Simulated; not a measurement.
# Gd4Cs2Cu2Se8, PBEsol: a self-consistent calculation at fixed positions

Program: an electronic-structure code (development build), plane waves with its own PAW datasets. The cell is a known structure type with other elements put in, at an estimated volume. It was generated, and needn't be a real material.

## Input

Lengths are in Å, energies in eV and positions fractional. Keys for the starting density, mixing and convergence are left out.

```yaml
crystal:
  lattice:
    - [4.109829, 0.0, 0.0]
    - [2.054915, -7.037685, 0.0]
    - [0.0, 0.0, -14.183275]
  atoms:
    - { symbol: Gd, position: [0.36584, 0.26832, 0.93801] }
    - { symbol: Gd, position: [0.63416, 0.73168, 0.43801] }
    - { symbol: Gd, position: [0.63416, 0.73168, 0.06199] }
    - { symbol: Gd, position: [0.36584, 0.26832, 0.56199] }
    - { symbol: Cs, position: [0.10763, 0.78474, 0.75] }
    - { symbol: Cs, position: [0.89237, 0.21526, 0.25] }
    - { symbol: Cu, position: [0.83481, 0.33038, 0.75] }
    - { symbol: Cu, position: [0.16519, 0.66962, 0.25] }
    - { symbol: Se, position: [0.42618, 0.14764, 0.75] }
    - { symbol: Se, position: [0.57382, 0.85236, 0.25] }
    - { symbol: Se, position: [0.26137, 0.47726, 0.39046] }
    - { symbol: Se, position: [0.73863, 0.52274, 0.89046] }
    - { symbol: Se, position: [0.73863, 0.52274, 0.60954] }
    - { symbol: Se, position: [0.26137, 0.47726, 0.10954] }
    - { symbol: Se, position: [0.0, 0.0, 0.0] }
    - { symbol: Se, position: [0.0, 0.0, 0.5] }
kpoints:
  mp_grid: { grid: [5, 3, 2], shift: [0.5, 0.5, 0.0] }
magnetization:
  spin_polarized: false
scf:
  occupations: { method: fermi_dirac }
  lower_state_search: "off"
hamiltonian:
  pseudopotentials: { kind: paw }
  xc: pbesol
basis:
  ecutwfc: 420
```

## Result

- Free energy: -104650.3402 eV per cell, -6540.6463 eV per atom (its zero depends on the PAW datasets)
- Energy extrapolated to zero smearing: -104648.6697 eV per cell
- Valence electrons: 256
- k-points at the start of the run: 16
- Spin: not polarised

Electrons near each atom are the smooth valence density's integral over a sphere (radii in Å: Gd 1.40, Cs 1.40, Cu 1.40, Se 1.40). The spheres may overlap, only waves up to 11 Å⁻¹ are summed, and the values aren't ionic charges.

| Atom | Electrons |
|---|---|
| Gd 1 | 15.84 |
| Gd 2 | 15.84 |
| Gd 3 | 15.84 |
| Gd 4 | 15.84 |
| Cs 5 | 6.71 |
| Cs 6 | 6.71 |
| Cu 7 | 18.67 |
| Cu 8 | 18.67 |
| Se 9 | 15.18 |
| Se 10 | 15.18 |
| Se 11 | 15.17 |
| Se 12 | 15.17 |
| Se 13 | 15.17 |
| Se 14 | 15.17 |
| Se 15 | 15.06 |
| Se 16 | 15.06 |

Long-wave Fourier components of the smooth valence density, as its integral over the cell times exp(-iG·r), in electrons:

| h k l | d, Å | Re | Im |
|---|---|---|---|
| 0 0 2 | 7.092 | 6.55 | 0.00 |
| 0 1 0 | 7.038 | -32.9 | 0.00 |
| 0 1 1 | 6.304 | 59.1 | 0.00 |
| 0 1 -1 | 6.304 | -59.1 | 0.00 |
| 0 1 2 | 4.995 | 9.78 | 0.00 |
| 0 1 -2 | 4.995 | 9.78 | 0.00 |
| 1 1 0 | 3.945 | -11.1 | 0.00 |
| 1 0 0 | 3.945 | -11.1 | 0.00 |
| 0 1 3 | 3.925 | 0.76 | 0.00 |
| 0 1 -3 | 3.925 | -0.76 | 0.00 |
| 1 0 1 | 3.801 | -28.1 | 0.00 |
| 1 0 -1 | 3.801 | 28.1 | 0.00 |
| 1 1 1 | 3.801 | 28.1 | 0.00 |
| 1 1 -1 | 3.801 | -28.1 | 0.00 |

This state isn't known to be the ground state.
